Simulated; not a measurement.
# Sb2In2Na2, a composed functional: a self-consistent calculation at fixed positions

Program: an electronic-structure code (development build), plane waves with its own PAW datasets. The cell is a known structure type with other elements put in, at an estimated volume. It was generated, and needn't be a real material.

## Input

Lengths are in Å, energies in eV and positions fractional. Keys for the starting density, mixing and convergence are left out.

```yaml
crystal:
  lattice:
    - [4.492375, 0.0, 0.0]
    - [-2.246187, 3.890511, 0.0]
    - [0.0, 0.0, 10.103507]
  atoms:
    - { symbol: Sb, position: [0.3333, 0.6667, 0.25] }
    - { symbol: Sb, position: [0.6666, 0.3333, 0.75] }
    - { symbol: In, position: [0.3333, 0.6667, 0.75] }
    - { symbol: In, position: [0.6666, 0.3333, 0.25] }
    - { symbol: Na, position: [0.0, 0.0, 0.0] }
    - { symbol: Na, position: [0.0, 0.0, 0.5] }
kpoints:
  mp_grid: { grid: [3, 3, 1], shift: [0, 0, 0] }
magnetization:
  spin_polarized: false
scf:
  occupations: { method: gaussian, width: 0.0447 }
hamiltonian:
  pseudopotentials: { kind: paw }
  xc:
    exchange: pbe
    correlation: pbe
    exx: { coeff: 0.325, omega: 0.2 }
basis:
  ecutwfc: 420
```

## Result

The hybrid ran on the mesh above. Its free energy and density were then corrected to a 5×5×2 mesh, by adding the change that a PBE run showed between the two meshes.

- Free energy: -27158.2275 eV per cell, -4526.3712 eV per atom (its zero depends on the PAW datasets)
- Valence electrons: 74
- k-points at the start of the run: 4
- Spin: not polarised

Electrons near each atom are the smooth valence density's integral over a sphere (radii in Å: Sb 1.40, In 1.40, Na 1.40). The spheres may overlap, only waves up to 11 Å⁻¹ are summed, and the values aren't ionic charges.

| Atom | Electrons |
|---|---|
| Sb 1 | 13.33 |
| Sb 2 | 13.33 |
| In 3 | 11.71 |
| In 4 | 11.71 |
| Na 5 | 8.18 |
| Na 6 | 8.18 |

Long-wave Fourier components of the smooth valence density, as its integral over the cell times exp(-iG·r), in electrons:

| h k l | d, Å | Re | Im |
|---|---|---|---|
| 0 0 2 | 5.052 | -29.6 | 0.00 |
| 0 1 0 | 3.890 | -5.32 | 0.00 |
| 1 0 0 | 3.890 | -5.37 | -0.01 |
| 1 -1 0 | 3.890 | -5.37 | -0.01 |
| 0 1 1 | 3.631 | 2.64 | 0.00 |
| 0 1 -1 | 3.631 | -2.64 | 0.00 |
| 1 0 1 | 3.631 | -2.63 | 0.00 |
| 1 0 -1 | 3.631 | 2.63 | 0.00 |
| 1 -1 1 | 3.631 | 2.63 | 0.00 |
| 1 -1 -1 | 3.631 | -2.63 | 0.00 |
| 0 1 2 | 3.082 | 30.2 | 0.00 |
| 0 1 -2 | 3.082 | 30.2 | 0.00 |
| 1 0 2 | 3.082 | 30.2 | 0.01 |
| 1 0 -2 | 3.082 | 30.2 | 0.01 |

This state isn't known to be the ground state.
